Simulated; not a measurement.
# SrTiO3, PBE: a self-consistent calculation at fixed positions

Program: an electronic-structure code (development build), plane waves with its own PAW datasets. The cell is a known structure type with other elements put in, then strained and with its atoms displaced. It was generated, and needn't be a real material.

## Input

Lengths are in Å, energies in eV and positions fractional. Keys for the starting density, mixing and convergence are left out.

```yaml
crystal:
  lattice:
    - [3.921858, 0.009732, -0.09677]
    - [0.009732, 3.964661, -0.06375]
    - [-0.09677, -0.06375, 3.923348]
  atoms:
    - { symbol: Sr, position: [0.499369, 0.469577, 0.442938] }
    - { symbol: Ti, position: [0.012283, 0.968518, 0.980747] }
    - { symbol: O, position: [0.498169, 0.988707, 0.971754] }
    - { symbol: O, position: [0.006393, 0.4541, 0.007959] }
    - { symbol: O, position: [0.984596, 0.028907, 0.469886] }
kpoints:
  mp_grid: { grid: [5, 5, 5], shift: [0.5, 0.5, 0.5] }
magnetization:
  spin_polarized: false
scf:
  occupations: { method: fermi_dirac }
  lower_state_search: "off"
hamiltonian:
  pseudopotentials: { kind: paw }
  xc: pbe
basis:
  ecutwfc: 420
```

## Result

- Free energy: -7754.0640 eV per cell, -1550.8128 eV per atom (its zero depends on the PAW datasets)
- Energy extrapolated to zero smearing: -7754.0639 eV per cell
- Valence electrons: 40
- k-points at the start of the run: 63
- Spin: not polarised

Electrons near each atom are the smooth valence density's integral over a sphere (radii in Å: Sr 1.40, Ti 1.40, O 0.95). The spheres may overlap, only waves up to 11 Å⁻¹ are summed, and the values aren't ionic charges.

| Atom | Electrons |
|---|---|
| Sr 1 | 8.08 |
| Ti 2 | 11.92 |
| O 3 | 5.73 |
| O 4 | 5.73 |
| O 5 | 5.72 |

Long-wave Fourier components of the smooth valence density, as its integral over the cell times exp(-iG·r), in electrons:

| h k l | d, Å | Re | Im |
|---|---|---|---|
| 0 1 0 | 3.963 | 7.69 | -1.55 |
| 1 0 0 | 3.918 | 7.58 | -0.46 |
| 0 0 1 | 3.918 | 7.95 | -1.45 |
| 1 0 -1 | 2.841 | 6.49 | -1.70 |
| 0 1 -1 | 2.832 | 7.22 | -0.53 |
| 1 1 0 | 2.792 | 6.68 | -0.17 |
| 1 -1 0 | 2.781 | 6.39 | 0.21 |
| 0 1 1 | 2.743 | 5.59 | 4.27 |
| 1 0 1 | 2.705 | 6.40 | -0.66 |
| 1 1 -1 | 2.338 | -8.22 | 0.78 |
| 1 -1 -1 | 2.281 | -8.00 | 0.96 |
| 1 -1 1 | 2.255 | -7.49 | -2.07 |
| 1 1 1 | 2.214 | -7.40 | -2.17 |
| 0 2 0 | 1.982 | 14.7 | 3.65 |

This state isn't known to be the ground state.
